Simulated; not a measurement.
# Cr2Se2, r2SCAN: a self-consistent calculation at fixed positions

Program: an electronic-structure code (development build), plane waves with its own PAW datasets. The cell is a known structure type with other elements put in, at an estimated volume. It was generated, and needn't be a real material.

## Input

Lengths are in Å, energies in eV and positions fractional. Keys for the starting density, mixing and convergence are left out.

```yaml
crystal:
  lattice:
    - [2.74621344, 2.74621344, 0.0]
    - [-2.74621344, 2.74621344, 0.0]
    - [0.0, 0.0, 5.49242688]
  atoms:
    - { symbol: Cr, position: [0.0, 0.0, 0.0], spin: 4.0 }
    - { symbol: Cr, position: [0.5, 0.5, 0.5], spin: 4.0 }
    - { symbol: Se, position: [0.0, 0.0, 0.5] }
    - { symbol: Se, position: [0.5, 0.5, 0.0] }
kpoints:
  mp_grid: { grid: [5, 5, 4], shift: [0.5, 0.5, 0.5] }
magnetization:
  spin_polarized: true
scf:
  occupations: { method: gaussian, width: 0.0204 }
hamiltonian:
  pseudopotentials: { kind: paw }
  xc: r2scan
basis:
  ecutwfc: 500
```

## Result

- Free energy: -17724.2854 eV per cell, -4431.0714 eV per atom (its zero depends on the PAW datasets)
- Energy extrapolated to zero smearing: -17724.2854 eV per cell
- Valence electrons: 60
- k-points at the start of the run: 12
- Spin: collinear
- Total spin moment of the cell: about 8.0 μB

Electrons near each atom are the smooth valence density's integral over a sphere (radii in Å: Cr 1.40, Se 1.40). The spheres may overlap, only waves up to 11 Å⁻¹ are summed, and the values aren't ionic charges. The spin moments are the program's own, from other spheres that don't overlap.

| Atom | Electrons | Spin moment, μB |
|---|---|---|
| Cr 1 | 12.85 | 3.78 |
| Cr 2 | 12.85 | 3.78 |
| Se 3 | 15.14 | -0.13 |
| Se 4 | 15.14 | -0.13 |

Long-wave Fourier components of the smooth valence density, as the integral over the cell of the density times exp(-iG·r), in electrons:

| h k l | d, Å | Re | Im |
|---|---|---|---|
| 0 1 1 | 3.171 | -3.22 | 0.00 |
| 0 1 -1 | 3.171 | -3.22 | 0.00 |
| 1 0 1 | 3.171 | -3.22 | 0.00 |
| 1 0 -1 | 3.171 | -3.22 | 0.00 |
| 0 0 2 | 2.746 | 38.2 | 0.00 |
| 1 1 0 | 2.746 | 38.2 | 0.00 |
| 1 -1 0 | 2.746 | 38.2 | 0.00 |
| 0 2 0 | 1.942 | 28.1 | 0.00 |
| 1 1 2 | 1.942 | 28.1 | 0.00 |
| 1 1 -2 | 1.942 | 28.1 | 0.00 |
| 1 -1 2 | 1.942 | 28.1 | 0.00 |
| 1 -1 -2 | 1.942 | 28.1 | 0.00 |
| 2 0 0 | 1.942 | 28.1 | 0.00 |
| 0 1 3 | 1.656 | -1.90 | 0.00 |

This state isn't known to be the ground state.
